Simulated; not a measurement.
# O6NiMoSr2, PBE +U: a self-consistent calculation at fixed positions

Program: an electronic-structure code (development build), plane waves with its own PAW datasets. The cell matches entry 4031530 of the Crystallography Open Database, at 1.029 times its volume per atom.

## Input

Lengths are in Å, energies in eV and positions fractional. Keys for the starting density, mixing and convergence are left out.

```yaml
crystal:
  lattice:
    - [-2.80155984, 2.80155984, 3.98598547]
    - [2.80155984, -2.80155984, 3.98598547]
    - [2.80155984, 2.80155984, -3.98598547]
  atoms:
    - { symbol: O, position: [0.2426, 0.2426, 0.0], spin: 0.0 }
    - { symbol: O, position: [0.7574, 0.7574, 0.0], spin: 0.0 }
    - { symbol: Ni, position: [0.5, 0.5, 0.0], spin: 2.0 }
    - { symbol: Mo, position: [0.0, 0.0, 0.0], spin: 2.0 }
    - { symbol: Sr, position: [0.75, 0.25, 0.5], spin: 0.0 }
    - { symbol: Sr, position: [0.25, 0.75, 0.5], spin: 0.0 }
    - { symbol: O, position: [0.2187, 0.2689, 0.4876], spin: 0.0 }
    - { symbol: O, position: [0.2689, 0.7813, 0.0502], spin: 0.0 }
    - { symbol: O, position: [0.7813, 0.7311, 0.5124], spin: 0.0 }
    - { symbol: O, position: [0.7311, 0.2187, 0.9498], spin: 0.0 }
kpoints:
  mp_grid: { grid: [4, 4, 5], shift: [0.5, 0.5, 0.5] }
magnetization:
  spin_polarized: true
scf:
  occupations: { method: fermi_dirac }
  lower_state_search: "off"
hamiltonian:
  pseudopotentials: { kind: paw }
  xc: pbe
  hubbard:
    projectors: all-electron-ortho-atomic
    sites:
      - { species: Mo, l: d, u_eff: 1.41 }
      - { species: Ni, l: d, u_eff: 2.12 }
basis:
  ecutwfc: 420
```

## Result

- Free energy: -21293.8473 eV per cell, -2129.3847 eV per atom (its zero depends on the PAW datasets)
- Energy extrapolated to zero smearing: -21293.8472 eV per cell
- Valence electrons: 88
- k-points at the start of the run: 40
- Spin: collinear
- Total spin moment of the cell: about 2.0 μB

Electrons near each atom are the smooth valence density's integral over a sphere (radii in Å: O 0.95, Ni 1.38, Mo 1.40, Sr 1.40). The spheres may overlap, only waves up to 11 Å⁻¹ are summed, and the values aren't ionic charges. The spin moments are the program's own, from other spheres that don't overlap.

| Atom | Electrons | Spin moment, μB |
|---|---|---|
| O 1 | 5.72 | 0.05 |
| O 2 | 5.72 | 0.05 |
| Ni 3 | 17.71 | 1.62 |
| Mo 4 | 13.59 | 0.03 |
| Sr 5 | 8.02 | 0.00 |
| Sr 6 | 8.02 | 0.00 |
| O 7 | 5.72 | 0.05 |
| O 8 | 5.72 | 0.05 |
| O 9 | 5.72 | 0.05 |
| O 10 | 5.72 | 0.05 |

Long-wave Fourier components of the smooth valence density, as its integral over the cell times exp(-iG·r), in electrons:

| h k l | d, Å | Re | Im |
|---|---|---|---|
| 0 1 0 | 4.584 | -3.98 | 0.00 |
| 0 1 -1 | 4.584 | -3.98 | 0.00 |
| 1 0 0 | 4.584 | -3.98 | 0.00 |
| 1 0 -1 | 4.584 | -3.98 | 0.00 |
| 1 1 -1 | 3.986 | 22.6 | 0.00 |
| 0 0 1 | 3.962 | 22.0 | 0.00 |
| 1 -1 0 | 3.962 | 22.0 | 0.00 |
| 0 2 -1 | 2.810 | 19.5 | 0.00 |
| 1 1 0 | 2.810 | 19.5 | 0.00 |
| 1 1 -2 | 2.810 | 19.5 | 0.00 |
| 2 0 -1 | 2.810 | 19.5 | 0.00 |
| 1 -1 1 | 2.802 | 20.7 | 0.00 |
| 1 -1 -1 | 2.802 | 20.7 | 0.00 |
| 1 2 -2 | 2.401 | -6.68 | 0.00 |

This state isn't known to be the ground state.
